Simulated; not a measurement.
# CoTi3O12Ca4, PBE +U: a self-consistent calculation at fixed positions

Program: an electronic-structure code (development build), plane waves with its own PAW datasets. The cell is a crystal's, with a point defect. It was generated, and needn't be a real material.

## Input

Lengths are in Å, energies in eV and positions fractional. Keys for the starting density, mixing and convergence are left out.

```yaml
crystal:
  lattice:
    - [3.82855733, 3.82855733, 0.0]
    - [-3.82855733, 3.82855733, 0.0]
    - [0.0, 0.0, 7.65711467]
  atoms:
    - { symbol: Co, position: [0.0, 0.0, 0.0], spin: 5.0 }
    - { symbol: Ti, position: [0.0, 0.0, 0.5] }
    - { symbol: Ti, position: [0.5, 0.5, 0.0] }
    - { symbol: Ti, position: [0.5, 0.5, 0.5] }
    - { symbol: O, position: [0.250733025, 0.749266975, 0.0] }
    - { symbol: O, position: [0.25, 0.75, 0.5] }
    - { symbol: O, position: [0.749266975, 0.250733025, 0.0] }
    - { symbol: O, position: [0.75, 0.25, 0.5] }
    - { symbol: O, position: [0.250733025, 0.250733025, 0.0] }
    - { symbol: O, position: [0.25, 0.25, 0.5] }
    - { symbol: O, position: [0.749266975, 0.749266975, 0.0] }
    - { symbol: O, position: [0.75, 0.75, 0.5] }
    - { symbol: O, position: [0.0, 0.0, 0.250733025] }
    - { symbol: O, position: [0.0, 0.0, 0.749266975] }
    - { symbol: O, position: [0.5, 0.5, 0.25] }
    - { symbol: O, position: [0.5, 0.5, 0.75] }
    - { symbol: Ca, position: [0.5, 0.0, 0.25] }
    - { symbol: Ca, position: [0.5, 0.0, 0.75] }
    - { symbol: Ca, position: [0.0, 0.5, 0.25] }
    - { symbol: Ca, position: [0.0, 0.5, 0.75] }
kpoints:
  mp_grid: { grid: [4, 4, 3], shift: [0.0, 0.0, 0.0] }
magnetization:
  spin_polarized: true
scf:
  occupations: { method: gaussian, width: 0.0529 }
hamiltonian:
  pseudopotentials: { kind: paw }
  xc: pbe
  hubbard:
    projectors: all-electron-ortho-atomic
    sites: [{ species: Co, l: d, u_eff: 5.24 }]
basis:
  ecutwfc: 420
```

## Result

- Free energy: -26723.3309 eV per cell, -1336.1665 eV per atom (its zero depends on the PAW datasets)
- Energy extrapolated to zero smearing: -26723.3262 eV per cell
- Valence electrons: 165
- k-points at the start of the run: 26 (the crystal's symmetry wasn't imposed)
- Spin: collinear
- Total spin moment of the cell: about -0.3 μB

Electrons near each atom are the smooth valence density's integral over a sphere (radii in Å: Co 1.39, Ti 1.40, O 0.95, Ca 1.40). The spheres may overlap, only waves up to 11 Å⁻¹ are summed, and the values aren't ionic charges. The spin moments are the program's own, from other spheres that don't overlap.

| Atom | Electrons | Spin moment, μB |
|---|---|---|
| Co 1 | 17.74 | 0.01 |
| Ti 2 | 12.45 | 0.00 |
| Ti 3 | 12.44 | 0.01 |
| Ti 4 | 12.48 | 0.00 |
| O 5 | 5.69 | -0.06 |
| O 6 | 5.75 | -0.01 |
| O 7 | 5.69 | -0.06 |
| O 8 | 5.75 | -0.01 |
| O 9 | 5.69 | -0.06 |
| O 10 | 5.75 | -0.01 |
| O 11 | 5.69 | -0.06 |
| O 12 | 5.75 | -0.01 |
| O 13 | 5.69 | -0.01 |
| O 14 | 5.69 | -0.01 |
| O 15 | 5.75 | -0.01 |
| O 16 | 5.75 | -0.01 |
| Ca 17 | 8.37 | 0.00 |
| Ca 18 | 8.37 | 0.00 |
| Ca 19 | 8.37 | 0.00 |
| Ca 20 | 8.37 | 0.00 |

Eigenvalues of the Hubbard occupation matrices (spin up; spin down):

- Co 1 3d: 0.33 0.33 0.99 0.99 0.99; 0.33 0.33 0.99 0.99 0.99

Long-wave Fourier components of the smooth valence density, as its integral over the cell times exp(-iG·r), in electrons:

| h k l | d, Å | Re | Im |
|---|---|---|---|
| 0 0 1 | 7.657 | 5.13 | 0.00 |
| 0 1 0 | 5.414 | 5.16 | 0.00 |
| 1 0 0 | 5.414 | 5.16 | 0.00 |
| 0 1 1 | 4.421 | 5.14 | 0.00 |
| 0 1 -1 | 4.421 | 5.14 | 0.00 |
| 1 0 1 | 4.421 | 5.14 | 0.00 |
| 1 0 -1 | 4.421 | 5.14 | 0.00 |
| 0 0 2 | 3.829 | 32.8 | 0.00 |
| 1 1 0 | 3.829 | 32.8 | 0.00 |
| 1 -1 0 | 3.829 | 32.8 | 0.00 |
| 1 1 1 | 3.424 | 5.22 | 0.00 |
| 1 1 -1 | 3.424 | 5.22 | 0.00 |
| 1 -1 1 | 3.424 | 5.22 | 0.00 |
| 1 -1 -1 | 3.424 | 5.22 | 0.00 |

This state isn't known to be the ground state.
